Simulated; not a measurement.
# Cs3Cl6Sc, a composed functional: a self-consistent calculation at fixed positions

Program: an electronic-structure code (development build), plane waves with its own PAW datasets. The cell is strained, with displaced atoms. It was generated, and needn't be a real material.

## Input

Lengths are in Å, energies in eV and positions fractional. Keys for the starting density, mixing and convergence are left out.

```yaml
crystal:
  lattice:
    - [0.054018, 5.632032, 5.330929]
    - [5.402298, 0.082643, 5.302304]
    - [5.446526, 5.647635, 0.038415]
  atoms:
    - { symbol: Cs, position: [0.24957, 0.228506, 0.26924] }
    - { symbol: Cs, position: [0.7257, 0.76362, 0.759011] }
    - { symbol: Cs, position: [0.522396, 0.488799, 0.485184] }
    - { symbol: Cl, position: [0.221708, 0.78419, 0.742799] }
    - { symbol: Cl, position: [0.759219, 0.226172, 0.785672] }
    - { symbol: Cl, position: [0.784409, 0.219273, 0.238018] }
    - { symbol: Cl, position: [0.254971, 0.763991, 0.261437] }
    - { symbol: Cl, position: [0.755173, 0.782974, 0.234656] }
    - { symbol: Cl, position: [0.238453, 0.262626, 0.77773] }
    - { symbol: Sc, position: [0.009405, 0.989926, 0.993322] }
kpoints:
  mp_grid: { grid: [3, 3, 3], shift: [0.5, 0.5, 0.5] }
magnetization:
  spin_polarized: false
scf:
  occupations: { method: fermi_dirac }
  lower_state_search: "off"
hamiltonian:
  pseudopotentials: { kind: paw }
  xc: { exchange: rpbe, correlation: pbe }
basis:
  ecutwfc: 420
```

## Result

- Free energy: -25698.8246 eV per cell, -2569.8825 eV per atom (its zero depends on the PAW datasets)
- Energy extrapolated to zero smearing: -25698.8246 eV per cell
- Valence electrons: 80
- k-points at the start of the run: 14
- Spin: not polarised

Electrons near each atom are the smooth valence density's integral over a sphere (radii in Å: Cs 1.40, Cl 1.28, Sc 1.40). The spheres may overlap, only waves up to 11 Å⁻¹ are summed, and the values aren't ionic charges.

| Atom | Electrons |
|---|---|
| Cs 1 | 6.70 |
| Cs 2 | 6.69 |
| Cs 3 | 6.90 |
| Cl 4 | 6.27 |
| Cl 5 | 6.26 |
| Cl 6 | 6.29 |
| Cl 7 | 6.26 |
| Cl 8 | 6.30 |
| Cl 9 | 6.28 |
| Sc 10 | 9.39 |

Long-wave Fourier components of the smooth valence density, as its integral over the cell times exp(-iG·r), in electrons:

| h k l | d, Å | Re | Im |
|---|---|---|---|
| 1 1 1 | 6.332 | 1.99 | 0.29 |
| 0 0 1 | 6.273 | 4.73 | -0.43 |
| 1 0 0 | 6.251 | 4.64 | 0.29 |
| 0 1 0 | 6.208 | 8.55 | -0.02 |
| 1 0 1 | 5.598 | 14.5 | 2.20 |
| 0 1 1 | 5.397 | 14.2 | -1.33 |
| 1 1 0 | 5.297 | 14.4 | -0.73 |
| 1 1 2 | 3.920 | 11.7 | 0.70 |
| 2 1 1 | 3.871 | 11.5 | 3.61 |
| 1 -1 0 | 3.851 | 11.8 | 0.93 |
| 0 1 -1 | 3.824 | 11.5 | -0.29 |
| 1 2 1 | 3.784 | 11.6 | 2.96 |
| 1 0 -1 | 3.777 | 11.2 | 0.83 |
| 2 1 2 | 3.376 | -0.35 | 0.61 |

This state isn't known to be the ground state.
